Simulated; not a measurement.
# TlSc3B, PBE: a self-consistent calculation at fixed positions

Program: an electronic-structure code (development build), plane waves with its own PAW datasets. The cell is strained, with displaced atoms. It was generated, and needn't be a real material.

## Input

Lengths are in Å, energies in eV and positions fractional. Keys for the starting density, mixing and convergence are left out.

```yaml
crystal:
  lattice:
    - [4.587658, 0.120782, -4.1e-05]
    - [0.120782, 4.64921, 0.105693]
    - [-4.1e-05, 0.105693, 4.337195]
  atoms:
    - { symbol: Tl, position: [0.997985, 0.006167, 0.000663] }
    - { symbol: Sc, position: [0.996398, 0.493949, 0.506783] }
    - { symbol: Sc, position: [0.50475, 0.997824, 0.504948] }
    - { symbol: Sc, position: [0.498152, 0.500863, 0.003801] }
    - { symbol: B, position: [0.49101, 0.495196, 0.500957] }
kpoints:
  mp_grid: { grid: [4, 4, 4], shift: [0.0, 0.0, 0.5] }
magnetization:
  spin_polarized: false
scf:
  occupations: { method: fermi_dirac }
  lower_state_search: "off"
hamiltonian:
  pseudopotentials: { kind: paw }
  xc: pbe
basis:
  ecutwfc: 420
```

## Result

- Free energy: -18008.8229 eV per cell, -3601.7646 eV per atom (its zero depends on the PAW datasets)
- Energy extrapolated to zero smearing: -18008.7555 eV per cell
- Valence electrons: 49
- k-points at the start of the run: 32
- Spin: not polarised

Electrons near each atom are the smooth valence density's integral over a sphere (radii in Å: Tl 1.40, Sc 1.40, B 1.15). The spheres may overlap, only waves up to 11 Å⁻¹ are summed, and the values aren't ionic charges.

| Atom | Electrons |
|---|---|
| Tl 1 | 11.47 |
| Sc 2 | 9.69 |
| Sc 3 | 9.66 |
| Sc 4 | 9.83 |
| B 5 | 3.09 |

Long-wave Fourier components of the smooth valence density, as its integral over the cell times exp(-iG·r), in electrons:

| h k l | d, Å | Re | Im |
|---|---|---|---|
| 0 1 0 | 4.641 | -1.01 | -0.62 |
| 1 0 0 | 4.583 | -1.00 | 0.33 |
| 0 0 1 | 4.334 | -0.98 | 0.38 |
| 1 1 0 | 3.349 | 2.74 | -0.30 |
| 0 1 1 | 3.244 | 2.56 | 0.01 |
| 1 -1 0 | 3.179 | 2.48 | 0.92 |
| 1 0 -1 | 3.152 | 2.42 | -0.42 |
| 1 0 1 | 3.146 | 2.40 | -0.03 |
| 0 1 -1 | 3.095 | 2.31 | -0.08 |
| 1 1 1 | 2.693 | 22.0 | -0.55 |
| 1 1 -1 | 2.609 | 21.3 | 0.59 |
| 1 -1 -1 | 2.605 | 21.3 | 0.59 |
| 1 -1 1 | 2.523 | 20.5 | -0.51 |
| 0 2 0 | 2.320 | 20.4 | 0.14 |

This state isn't known to be the ground state.
